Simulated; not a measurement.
# ClBi2N4Tm, PBE: a self-consistent calculation at fixed positions

Program: an electronic-structure code (development build), plane waves with its own PAW datasets. The cell is a known structure type with other elements put in, then strained and with its atoms displaced. It was generated, and needn't be a real material.

## Input

Lengths are in Å, energies in eV and positions fractional. Keys for the starting density, mixing and convergence are left out.

```yaml
crystal:
  lattice:
    - [3.956333, 0.01979, 0.092493]
    - [0.01979, 3.768373, 0.012166]
    - [0.21398, 0.028145, 8.998238]
  atoms:
    - { symbol: Cl, position: [0.016096, 0.021126, 0.492696] }
    - { symbol: Bi, position: [0.508136, 0.51309, 0.714661] }
    - { symbol: Bi, position: [0.442066, 0.52328, 0.28172] }
    - { symbol: "N", position: [0.496231, 0.024442, 0.855032] }
    - { symbol: "N", position: [0.973394, 0.512352, 0.854128] }
    - { symbol: "N", position: [0.497639, 0.02844, 0.140015] }
    - { symbol: "N", position: [0.961925, 0.549252, 0.143194] }
    - { symbol: Tm, position: [0.932775, 0.007622, 0.976339] }
kpoints:
  mp_grid: { grid: [5, 5, 2], shift: [0.5, 0.5, 0.0] }
magnetization:
  spin_polarized: false
scf:
  occupations: { method: fermi_dirac }
  lower_state_search: "off"
hamiltonian:
  pseudopotentials: { kind: paw }
  xc: pbe
basis:
  ecutwfc: 420
```

## Result

- Free energy: -40316.5207 eV per cell, -5039.5651 eV per atom (its zero depends on the PAW datasets)
- Energy extrapolated to zero smearing: -40316.3666 eV per cell
- Valence electrons: 80
- k-points at the start of the run: 26
- Spin: not polarised

Electrons near each atom are the smooth valence density's integral over a sphere (radii in Å: Cl 1.28, Bi 1.40, N 1.02, Tm 1.40). The spheres may overlap, only waves up to 11 Å⁻¹ are summed, and the values aren't ionic charges.

| Atom | Electrons |
|---|---|
| Cl 1 | 6.19 |
| Bi 2 | 12.79 |
| Bi 3 | 12.77 |
| N 4 | 4.78 |
| N 5 | 4.77 |
| N 6 | 4.65 |
| N 7 | 4.60 |
| Tm 8 | 21.36 |

Long-wave Fourier components of the smooth valence density, as its integral over the cell times exp(-iG·r), in electrons:

| h k l | d, Å | Re | Im |
|---|---|---|---|
| 0 0 1 | 8.991 | 21.2 | 3.01 |
| 0 0 2 | 4.495 | -0.36 | 5.53 |
| 1 0 0 | 3.953 | 1.81 | 5.34 |
| 0 1 0 | 3.768 | 3.21 | 0.94 |
| 1 0 1 | 3.683 | 10.4 | 10.6 |
| 1 0 -1 | 3.557 | 19.3 | 7.22 |
| 0 1 1 | 3.483 | 17.8 | 1.65 |
| 0 1 -1 | 3.468 | 15.3 | -2.78 |
| 1 0 2 | 3.040 | 30.9 | 13.0 |
| 0 0 3 | 2.997 | 7.65 | 6.22 |
| 1 0 -2 | 2.901 | 30.3 | 2.53 |
| 0 1 2 | 2.896 | 32.5 | 2.23 |
| 0 1 -2 | 2.879 | 30.9 | -7.74 |
| 1 1 0 | 2.741 | 18.3 | 6.19 |

This state isn't known to be the ground state.
